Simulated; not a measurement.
# LiRh2Si2, r2SCAN: a self-consistent calculation at fixed positions

Program: an electronic-structure code (development build), plane waves with its own PAW datasets. The cell is a known structure type with other elements put in, at an estimated volume. It was generated, and needn't be a real material.

## Input

Lengths are in Å, energies in eV and positions fractional. Keys for the starting density, mixing and convergence are left out.

```yaml
crystal:
  lattice:
    - [0.0, 3.81412689, 0.0]
    - [3.81412689, 0.0, 0.0]
    - [1.90706294, 1.90706294, -4.67228157]
  atoms:
    - { symbol: Li, position: [0.0, 0.0, 0.0] }
    - { symbol: Rh, position: [0.75, 0.25, 0.5] }
    - { symbol: Rh, position: [0.25, 0.75, 0.5] }
    - { symbol: Si, position: [0.375, 0.375, 0.25] }
    - { symbol: Si, position: [0.625, 0.625, 0.75] }
kpoints:
  mp_grid: { grid: [5, 5, 4], shift: [0.0, 0.0, 0.0] }
magnetization:
  spin_polarized: false
scf:
  occupations: { method: gaussian, width: 0.2444 }
  lower_state_search: "off"
hamiltonian:
  pseudopotentials: { kind: paw }
  xc: r2scan
basis:
  ecutwfc: 500
```

## Result

- Free energy: -14316.8002 eV per cell, -2863.3600 eV per atom (its zero depends on the PAW datasets)
- Energy extrapolated to zero smearing: -14316.7714 eV per cell
- Valence electrons: 45
- k-points at the start of the run: 33
- Spin: not polarised

Electrons near each atom are the smooth valence density's integral over a sphere (radii in Å: Li 1.40, Rh 1.40, Si 1.40). The spheres may overlap, only waves up to 11 Å⁻¹ are summed, and the values aren't ionic charges.

| Atom | Electrons |
|---|---|
| Li 1 | 2.69 |
| Rh 2 | 17.05 |
| Rh 3 | 17.05 |
| Si 4 | 4.47 |
| Si 5 | 4.47 |

Long-wave Fourier components of the smooth valence density, as its integral over the cell times exp(-iG·r), in electrons:

| h k l | d, Å | Re | Im |
|---|---|---|---|
| 0 0 1 | 4.672 | -25.6 | 0.00 |
| 0 1 1 | 3.531 | -0.24 | 0.00 |
| 1 0 1 | 3.531 | -0.24 | 0.00 |
| 0 1 0 | 3.531 | -0.24 | 0.00 |
| 1 0 0 | 3.531 | -0.24 | 0.00 |
| 1 -1 0 | 2.697 | -16.2 | 0.00 |
| 1 1 1 | 2.697 | -16.2 | 0.00 |
| 0 1 2 | 2.413 | 2.32 | 0.00 |
| 0 1 -1 | 2.413 | 2.32 | 0.00 |
| 1 0 2 | 2.413 | 2.32 | 0.00 |
| 1 0 -1 | 2.413 | 2.32 | 0.00 |
| 0 0 2 | 2.336 | 17.4 | 0.00 |
| 1 1 2 | 2.336 | 18.1 | 0.00 |
| 1 1 0 | 2.336 | 18.1 | 0.00 |

This state isn't known to be the ground state.
